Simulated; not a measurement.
# PtTbO2, a composed functional: a self-consistent calculation at fixed positions

Program: an electronic-structure code (development build), plane waves with its own PAW datasets. The cell is a known structure type with other elements put in, at an estimated volume. It was generated, and needn't be a real material.

## Input

Lengths are in Å, energies in eV and positions fractional. Keys for the starting density, mixing and convergence are left out.

```yaml
crystal:
  lattice:
    - [1.792383, 3.104496, 0.0]
    - [-1.792383, 3.104496, 0.0]
    - [0.0, -2.069664, 5.619096]
  atoms:
    - { symbol: Pt, position: [0.0, 0.0, 0.0] }
    - { symbol: Tb, position: [0.5, 0.5, 0.5] }
    - { symbol: O, position: [0.108, 0.108, 0.324] }
    - { symbol: O, position: [0.892, 0.892, 0.676] }
kpoints:
  mp_grid: { grid: [6, 6, 3], shift: [0.5, 0.5, 0.5] }
magnetization:
  spin_polarized: false
scf:
  occupations: { method: fermi_dirac }
hamiltonian:
  pseudopotentials: { kind: paw }
  xc: { exchange: r2scan, correlation: pbe }
basis:
  ecutwfc: 500
```

## Result

- Free energy: -23624.9766 eV per cell, -5906.2442 eV per atom (its zero depends on the PAW datasets)
- Energy extrapolated to zero smearing: -23624.9149 eV per cell
- Valence electrons: 49
- k-points at the start of the run: 33
- Spin: not polarised

Electrons near each atom are the smooth valence density's integral over a sphere (radii in Å: Pt 1.40, Tb 1.40, O 0.95). The spheres may overlap, only waves up to 11 Å⁻¹ are summed, and the values aren't ionic charges.

| Atom | Electrons |
|---|---|
| Pt 1 | 17.52 |
| Tb 2 | 16.92 |
| O 3 | 5.90 |
| O 4 | 5.90 |

Long-wave Fourier components of the smooth valence density, as its integral over the cell times exp(-iG·r), in electrons:

| h k l | d, Å | Re | Im |
|---|---|---|---|
| 0 0 1 | 5.619 | -5.51 | 0.00 |
| 0 1 0 | 3.053 | 6.33 | 0.00 |
| 1 0 0 | 3.053 | 6.33 | 0.00 |
| 1 1 -1 | 3.053 | 6.32 | 0.00 |
| 0 1 -1 | 2.913 | 23.6 | 0.00 |
| 1 0 -1 | 2.913 | 23.6 | 0.00 |
| 1 1 0 | 2.913 | 23.6 | 0.00 |
| 0 0 2 | 2.809 | 16.4 | 0.00 |
| 0 1 1 | 2.499 | 11.6 | 0.00 |
| 1 0 1 | 2.499 | 11.6 | 0.00 |
| 1 1 -2 | 2.499 | 11.6 | 0.00 |
| 0 1 -2 | 2.284 | -8.11 | 0.00 |
| 1 0 -2 | 2.284 | -8.11 | 0.00 |
| 1 1 1 | 2.284 | -8.12 | 0.00 |

This state isn't known to be the ground state.
